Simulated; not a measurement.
# Mg8V4, r2SCAN: a self-consistent calculation at fixed positions

Program: an electronic-structure code (development build), plane waves with its own PAW datasets. The cell is a known structure type with other elements put in, then strained and with its atoms displaced. It was generated, and needn't be a real material.

## Input

Lengths are in Å, energies in eV and positions fractional. Keys for the starting density, mixing and convergence are left out.

```yaml
crystal:
  lattice:
    - [2.744007, 4.91663, 0.039983]
    - [-2.85076, 4.978264, -0.019848]
    - [0.096685, 0.018786, 9.198937]
  atoms:
    - { symbol: Mg, position: [0.909648, 0.783422, 0.25799] }
    - { symbol: Mg, position: [0.203014, 0.654534, 0.729349] }
    - { symbol: Mg, position: [0.340337, 0.833921, 0.24802] }
    - { symbol: Mg, position: [0.20349, 0.139112, 0.749294] }
    - { symbol: Mg, position: [0.814003, 0.325699, 0.279367] }
    - { symbol: Mg, position: [0.649961, 0.142057, 0.748292] }
    - { symbol: V, position: [0.330322, 0.371338, 0.05377] }
    - { symbol: V, position: [0.685896, 0.636273, 0.567588] }
    - { symbol: V, position: [0.330665, 0.3158, 0.429124] }
    - { symbol: V, position: [0.649211, 0.681212, 0.938394] }
    - { symbol: Mg, position: [0.004039, 0.001616, 0.014701] }
    - { symbol: Mg, position: [0.010597, 0.017546, 0.484553] }
kpoints:
  mp_grid: { grid: [4, 4, 2], shift: [0.0, 0.0, 0.5] }
magnetization:
  spin_polarized: false
scf:
  occupations: { method: cold, width: 0.0598 }
  lower_state_search: "off"
hamiltonian:
  pseudopotentials: { kind: paw }
  xc: r2scan
basis:
  ecutwfc: 500
```

## Result

- Free energy: -27068.8878 eV per cell, -2255.7407 eV per atom (its zero depends on the PAW datasets)
- Energy extrapolated to zero smearing: -27068.8883 eV per cell
- Valence electrons: 132
- k-points at the start of the run: 16
- Spin: not polarised

Electrons near each atom are the smooth valence density's integral over a sphere (radii in Å: Mg 1.40, V 1.40). The spheres may overlap, only waves up to 11 Å⁻¹ are summed, and the values aren't ionic charges.

| Atom | Electrons |
|---|---|
| Mg 1 | 9.07 |
| Mg 2 | 8.99 |
| Mg 3 | 9.07 |
| Mg 4 | 9.01 |
| Mg 5 | 9.08 |
| Mg 6 | 9.00 |
| V 7 | 11.54 |
| V 8 | 11.54 |
| V 9 | 11.56 |
| V 10 | 11.52 |
| Mg 11 | 8.97 |
| Mg 12 | 9.10 |

Long-wave Fourier components of the smooth valence density, as its integral over the cell times exp(-iG·r), in electrons:

| h k l | d, Å | Re | Im |
|---|---|---|---|
| 0 0 1 | 9.197 | -2.80 | -1.38 |
| 1 1 0 | 4.947 | 6.46 | -0.46 |
| 0 1 0 | 4.915 | 1.75 | 1.24 |
| 1 0 0 | 4.824 | 1.83 | -5.24 |
| 0 0 2 | 4.599 | -3.55 | 2.40 |
| 0 1 -1 | 4.365 | -0.17 | 2.30 |
| 1 1 1 | 4.364 | 1.50 | -2.02 |
| 1 1 -1 | 4.348 | 0.35 | 7.89 |
| 1 0 1 | 4.308 | -3.41 | -9.24 |
| 0 1 1 | 4.305 | 1.00 | 5.99 |
| 1 0 -1 | 4.236 | -3.43 | 5.79 |
| 0 1 -2 | 3.386 | -11.7 | -5.48 |
| 1 1 2 | 3.376 | -1.95 | -5.32 |
| 1 0 2 | 3.363 | -4.79 | 2.44 |

This state isn't known to be the ground state.
